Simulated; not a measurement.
# Ag2InSc, r2SCAN: a self-consistent calculation at fixed positions

Program: an electronic-structure code (development build), plane waves with its own PAW datasets. The cell is a known structure type with other elements put in, at an estimated volume. It was generated, and needn't be a real material.

## Input

Lengths are in Å, energies in eV and positions fractional. Keys for the starting density, mixing and convergence are left out.

```yaml
crystal:
  lattice:
    - [0.0, 3.37796, 3.37796]
    - [3.37796, 0.0, 3.37796]
    - [3.37796, 3.37796, 0.0]
  atoms:
    - { symbol: Ag, position: [0.25, 0.25, 0.25] }
    - { symbol: Ag, position: [0.75, 0.75, 0.75] }
    - { symbol: In, position: [0.0, 0.0, 0.0] }
    - { symbol: Sc, position: [0.5, 0.5, 0.5] }
kpoints:
  mp_grid: { grid: [5, 5, 5], shift: [0.0, 0.0, 0.0] }
magnetization:
  spin_polarized: false
scf:
  occupations: { method: fermi_dirac }
  lower_state_search: "off"
hamiltonian:
  pseudopotentials: { kind: paw }
  xc: r2scan
basis:
  ecutwfc: 500
```

## Result

- Free energy: -22961.6832 eV per cell, -5740.4208 eV per atom (its zero depends on the PAW datasets)
- Energy extrapolated to zero smearing: -22961.6581 eV per cell
- Valence electrons: 62
- k-points at the start of the run: 10
- Spin: not polarised

Electrons near each atom are the smooth valence density's integral over a sphere (radii in Å: Ag 1.40, In 1.40, Sc 1.40). The spheres may overlap, only waves up to 11 Å⁻¹ are summed, and the values aren't ionic charges.

| Atom | Electrons |
|---|---|
| Ag 1 | 18.18 |
| Ag 2 | 18.18 |
| In 3 | 11.54 |
| Sc 4 | 9.44 |

Long-wave Fourier components of the smooth valence density, as its integral over the cell times exp(-iG·r), in electrons:

| h k l | d, Å | Re | Im |
|---|---|---|---|
| 0 0 1 | 3.901 | 1.62 | 0.00 |
| 0 1 0 | 3.901 | 1.62 | 0.00 |
| 1 0 0 | 3.901 | 1.62 | 0.00 |
| 1 1 1 | 3.901 | 1.62 | 0.00 |
| 0 1 1 | 3.378 | -12.1 | 0.00 |
| 1 0 1 | 3.378 | -12.1 | 0.00 |
| 1 1 0 | 3.378 | -12.1 | 0.00 |
| 0 1 -1 | 2.389 | 31.6 | 0.00 |
| 1 0 -1 | 2.389 | 31.6 | 0.00 |
| 1 1 2 | 2.389 | 31.6 | 0.00 |
| 1 2 1 | 2.389 | 31.6 | 0.00 |
| 1 -1 0 | 2.389 | 31.6 | 0.00 |
| 2 1 1 | 2.389 | 31.6 | 0.00 |
| 0 1 2 | 2.037 | 0.67 | 0.00 |

This state isn't known to be the ground state.
